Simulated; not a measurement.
# Ca2Mg4Bi4, r2SCAN: a self-consistent calculation at fixed positions

Program: an electronic-structure code (development build), plane waves with its own PAW datasets. The cell is strained, with displaced atoms. It was generated, and needn't be a real material.

## Input

Lengths are in Å, energies in eV and positions fractional. Keys for the starting density, mixing and convergence are left out.

```yaml
crystal:
  lattice:
    - [7.134498, 4.389304, 0.095648]
    - [-2.251248, 4.169475, 0.003056]
    - [4.767862, 0.158926, 7.672971]
  atoms:
    - { symbol: Ca, position: [0.000952, 0.001294, 0.99518] }
    - { symbol: Ca, position: [0.48695, 0.516267, 0.007599] }
    - { symbol: Mg, position: [0.361189, 0.289202, 0.615907] }
    - { symbol: Mg, position: [0.851347, 0.843675, 0.648093] }
    - { symbol: Mg, position: [0.145907, 0.178081, 0.376318] }
    - { symbol: Mg, position: [0.624843, 0.689194, 0.385111] }
    - { symbol: Bi, position: [0.059831, 0.587685, 0.212872] }
    - { symbol: Bi, position: [0.557742, 0.132897, 0.241542] }
    - { symbol: Bi, position: [0.483724, 0.886869, 0.750552] }
    - { symbol: Bi, position: [0.950922, 0.401321, 0.760589] }
kpoints:
  mp_grid: { grid: [3, 4, 3], shift: [0.0, 0.0, 0.5] }
magnetization:
  spin_polarized: false
scf:
  occupations: { method: fermi_dirac, width: 0.1145 }
  lower_state_search: "off"
hamiltonian:
  pseudopotentials: { kind: paw }
  xc: r2scan
basis:
  ecutwfc: 500
```

## Result

- Free energy: -60999.5259 eV per cell, -6099.9526 eV per atom (its zero depends on the PAW datasets)
- Energy extrapolated to zero smearing: -60999.5248 eV per cell
- Valence electrons: 120
- k-points at the start of the run: 19
- Spin: not polarised

Electrons near each atom are the smooth valence density's integral over a sphere (radii in Å: Ca 1.40, Mg 1.40, Bi 1.40). The spheres may overlap, only waves up to 11 Å⁻¹ are summed, and the values aren't ionic charges.

| Atom | Electrons |
|---|---|
| Ca 1 | 8.35 |
| Ca 2 | 8.36 |
| Mg 3 | 8.83 |
| Mg 4 | 8.88 |
| Mg 5 | 8.78 |
| Mg 6 | 8.87 |
| Bi 7 | 13.04 |
| Bi 8 | 13.09 |
| Bi 9 | 13.10 |
| Bi 10 | 13.09 |

Long-wave Fourier components of the smooth valence density, as the integral over the cell of the density times exp(-iG·r), in electrons:

| h k l | d, Å | Re | Im |
|---|---|---|---|
| 0 0 1 | 7.625 | -3.57 | 1.13 |
| 1 0 1 | 7.404 | 0.27 | 0.98 |
| 1 0 0 | 7.261 | -1.94 | 1.31 |
| 0 1 0 | 4.519 | 0.45 | -1.87 |
| 0 1 -1 | 4.518 | -0.16 | -0.97 |
| 1 0 2 | 4.389 | -2.01 | -6.33 |
| 1 0 -1 | 4.300 | 8.36 | -1.24 |
| 1 1 0 | 4.221 | -24.3 | 1.47 |
| 2 0 1 | 4.181 | -23.9 | 2.63 |
| 1 -1 1 | 4.021 | -20.7 | 1.68 |
| 0 0 2 | 3.813 | -25.7 | -4.08 |
| 1 1 1 | 3.712 | 32.8 | -1.34 |
| 2 0 2 | 3.702 | 7.46 | 1.88 |
| 1 1 -1 | 3.674 | 8.55 | 6.81 |

This state isn't known to be the ground state.
